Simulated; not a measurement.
# I6Cs2Te, a composed functional: a self-consistent calculation at fixed positions

Program: an electronic-structure code (development build), plane waves with its own PAW datasets. The cell is a slab in vacuum. It was generated, and needn't be a real material.

## Input

Lengths are in Å, energies in eV and positions fractional. Keys for the starting density, mixing and convergence are left out.

```yaml
crystal:
  lattice:
    - [8.070301, 0.0, 0.0]
    - [4.142401, 7.152078, 0.0]
    - [0.0, 0.0, 19.429616]
  atoms:
    - { symbol: I, position: [0.472685, 0.047368, 0.262008] }
    - { symbol: I, position: [0.337829, 0.324892, 0.089914] }
    - { symbol: I, position: [0.839404, 0.317991, 0.087406] }
    - { symbol: I, position: [0.997529, 0.067575, 0.254935] }
    - { symbol: I, position: [0.028366, 0.503134, 0.273054] }
    - { symbol: I, position: [0.332501, 0.82879, 0.100262] }
    - { symbol: Cs, position: [0.520027, 0.481385, 0.256965] }
    - { symbol: Cs, position: [0.842731, 0.81449, 0.098175] }
    - { symbol: Te, position: [0.175395, 0.167683, 0.15931] }
kpoints:
  mp_grid: { grid: [3, 3, 1], shift: [0.5, 0.5, 0.0] }
magnetization:
  spin_polarized: false
scf:
  occupations: { method: fermi_dirac }
  lower_state_search: "off"
hamiltonian:
  pseudopotentials: { kind: paw }
  xc: { exchange: r2scan, correlation: pbe }
basis:
  ecutwfc: 500
```

## Result

- Free energy: -63537.4099 eV per cell, -7059.7122 eV per atom (its zero depends on the PAW datasets)
- Energy extrapolated to zero smearing: -63537.4097 eV per cell
- Valence electrons: 136
- k-points at the start of the run: 5
- Spin: not polarised

Electrons near each atom are the smooth valence density's integral over a sphere (radii in Å: I 1.40, Cs 1.40, Te 1.40). The spheres may overlap, only waves up to 11 Å⁻¹ are summed, and the values aren't ionic charges.

| Atom | Electrons |
|---|---|
| I 1 | 15.12 |
| I 2 | 15.20 |
| I 3 | 15.15 |
| I 4 | 15.18 |
| I 5 | 15.08 |
| I 6 | 15.14 |
| Cs 7 | 6.69 |
| Cs 8 | 6.68 |
| Te 9 | 14.05 |

Long-wave Fourier components of the smooth valence density, as its integral over the cell times exp(-iG·r), in electrons:

| h k l | d, Å | Re | Im |
|---|---|---|---|
| 0 0 1 | 19.430 | 52.9 | -105 |
| 0 0 2 | 9.715 | -40.0 | -56.4 |
| 0 1 0 | 7.152 | 9.98 | -31.4 |
| 1 1 0 | 7.074 | -12.4 | -19.8 |
| 1 0 0 | 6.984 | 11.2 | -24.2 |
| 0 1 1 | 6.712 | -22.7 | -24.4 |
| 0 1 -1 | 6.712 | 25.7 | -2.29 |
| 1 1 1 | 6.647 | -12.5 | 0.68 |
| 1 1 -1 | 6.647 | 17.1 | -25.1 |
| 1 0 1 | 6.572 | -19.8 | -23.3 |
| 1 0 -1 | 6.572 | 18.4 | -0.67 |
| 0 0 3 | 6.476 | -11.2 | -2.30 |
| 0 1 2 | 5.760 | -27.4 | 4.31 |
| 0 1 -2 | 5.760 | 3.20 | 15.0 |

This state isn't known to be the ground state.
